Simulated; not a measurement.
# Ti2Gd2Si2, PBE +U: a self-consistent calculation at fixed positions

Program: an electronic-structure code (development build), plane waves with its own PAW datasets. The cell is strained, with displaced atoms. It was generated, and needn't be a real material.

## Input

Lengths are in Å, energies in eV and positions fractional. Keys for the starting density, mixing and convergence are left out.

```yaml
crystal:
  lattice:
    - [3.967063, 0.025117, -0.006667]
    - [0.025117, 4.067306, 0.046546]
    - [-0.012588, 0.087893, 7.462669]
  atoms:
    - { symbol: Ti, position: [0.705567, 0.27674, 0.007391], spin: 1.0 }
    - { symbol: Ti, position: [0.269003, 0.761696, 0.998987], spin: 1.0 }
    - { symbol: Gd, position: [0.237112, 0.257663, 0.644813], spin: 7.0 }
    - { symbol: Gd, position: [0.761129, 0.768385, 0.353113], spin: 7.0 }
    - { symbol: Si, position: [0.255231, 0.259848, 0.234299] }
    - { symbol: Si, position: [0.758674, 0.714593, 0.75889] }
kpoints:
  mp_grid: { grid: [5, 5, 3], shift: [0.5, 0.5, 0.0] }
magnetization:
  spin_polarized: true
scf:
  occupations: { method: fermi_dirac }
hamiltonian:
  pseudopotentials: { kind: paw }
  xc: pbe
  hubbard:
    projectors: all-electron-ortho-atomic
    sites:
      - { species: Gd, l: f, u: 7.23, j: 0.55 }
      - { species: Ti, l: d, u: 5.74, j: 0.62 }
basis:
  ecutwfc: 420
```

## Result

- Free energy: -24930.1382 eV per cell, -4155.0230 eV per atom (its zero depends on the PAW datasets)
- Energy extrapolated to zero smearing: -24930.1025 eV per cell
- Valence electrons: 68
- k-points at the start of the run: 38
- Spin: collinear
- Total spin moment of the cell: about 19.6 μB

Electrons near each atom are the smooth valence density's integral over a sphere (radii in Å: Ti 1.40, Gd 1.40, Si 1.40). The spheres may overlap, only waves up to 11 Å⁻¹ are summed, and the values aren't ionic charges. The spin moments are the program's own, from other spheres that don't overlap.

| Atom | Electrons | Spin moment, μB |
|---|---|---|
| Ti 1 | 11.03 | 1.39 |
| Ti 2 | 10.97 | 1.47 |
| Gd 3 | 15.81 | 7.24 |
| Gd 4 | 15.80 | 7.31 |
| Si 5 | 3.62 | -0.10 |
| Si 6 | 3.57 | -0.11 |

Long-wave Fourier components of the smooth valence density, as its integral over the cell times exp(-iG·r), in electrons:

| h k l | d, Å | Re | Im |
|---|---|---|---|
| 0 0 1 | 7.461 | 2.58 | -0.55 |
| 0 1 0 | 4.066 | -0.60 | -0.03 |
| 1 0 0 | 3.967 | -1.52 | -0.26 |
| 0 0 2 | 3.731 | 6.76 | -0.94 |
| 0 1 1 | 3.606 | 13.7 | -1.63 |
| 0 1 -1 | 3.536 | -16.2 | 1.95 |
| 1 0 -1 | 3.508 | -20.0 | -0.58 |
| 1 0 1 | 3.497 | 11.3 | 0.14 |
| 1 1 0 | 2.857 | -7.73 | 0.86 |
| 1 -1 0 | 2.822 | 8.11 | -1.23 |
| 0 1 2 | 2.781 | -20.2 | 1.49 |
| 1 0 -2 | 2.723 | 14.9 | -0.58 |
| 0 1 -2 | 2.718 | 18.6 | -1.66 |
| 1 0 2 | 2.713 | -20.9 | -0.39 |

A later search on this cell and these settings reached a lower state, so the state above isn't the ground state.
